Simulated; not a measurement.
# Lu2Bi2Pd2, revPBE with spin-orbit coupling: a self-consistent calculation at fixed positions

Program: an electronic-structure code (development build), plane waves with its own PAW datasets. The cell is a known structure type with other elements put in, at an estimated volume. It was generated, and needn't be a real material.

## Input

Lengths are in Å, energies in eV and positions fractional. Keys for the starting density, mixing and convergence are left out.

```yaml
crystal:
  lattice:
    - [2.300677, 3.984889, 0.0]
    - [-2.300677, 3.984889, 0.0]
    - [0.0, 0.0, 7.711338]
  atoms:
    - { symbol: Lu, position: [0.0, 0.0, 0.0] }
    - { symbol: Lu, position: [0.0, 0.0, 0.5] }
    - { symbol: Bi, position: [0.3333, 0.3334, 0.295] }
    - { symbol: Bi, position: [0.3334, 0.3333, 0.705] }
    - { symbol: Pd, position: [0.6667, 0.6666, 0.222] }
    - { symbol: Pd, position: [0.6666, 0.6667, 0.778] }
kpoints:
  mp_grid: { grid: [5, 5, 3], shift: [0.0, 0.0, 0.0] }
magnetization:
  noncollinear: true
  spin_orbit: true
scf:
  occupations: { method: gaussian, width: 0.0754 }
hamiltonian:
  pseudopotentials: { kind: paw_fr }
  xc: revpbe
basis:
  ecutwfc: 420
```

## Result

- Free energy: -68379.4186 eV per cell, -11396.5698 eV per atom (its zero depends on the PAW datasets)
- Energy extrapolated to zero smearing: -68379.4159 eV per cell
- Valence electrons: 116
- k-points at the start of the run: 24
- Spin: spinor wavefunctions, with every site's spin moment under 0.01 μB

Electrons near each atom are the smooth valence density's integral over a sphere (radii in Å: Lu 1.40, Bi 1.40, Pd 1.40). The spheres may overlap, only waves up to 11 Å⁻¹ are summed, and the values aren't ionic charges.

| Atom | Electrons |
|---|---|
| Lu 1 | 22.67 |
| Lu 2 | 22.86 |
| Bi 3 | 13.12 |
| Bi 4 | 13.12 |
| Pd 5 | 17.34 |
| Pd 6 | 17.34 |

Long-wave Fourier components of the smooth valence density, as the integral over the cell of the density times exp(-iG·r), in electrons:

| h k l | d, Å | Re | Im |
|---|---|---|---|
| 0 0 1 | 7.711 | -1.60 | 0.00 |
| 0 1 0 | 3.985 | 15.1 | 6.63 |
| 1 0 0 | 3.985 | 15.1 | 6.63 |
| 1 1 0 | 3.985 | 15.1 | -6.63 |
| 0 0 2 | 3.856 | -3.71 | 0.00 |
| 0 1 1 | 3.540 | 0.25 | 8.49 |
| 0 1 -1 | 3.540 | 0.25 | 8.47 |
| 1 0 1 | 3.540 | 0.25 | 8.47 |
| 1 0 -1 | 3.540 | 0.25 | 8.49 |
| 1 1 1 | 3.540 | 0.25 | -8.49 |
| 1 1 -1 | 3.540 | 0.25 | -8.49 |
| 0 1 2 | 2.771 | 48.9 | -7.11 |
| 0 1 -2 | 2.771 | 48.9 | -7.11 |
| 1 0 2 | 2.771 | 48.9 | -7.11 |

This state isn't known to be the ground state.
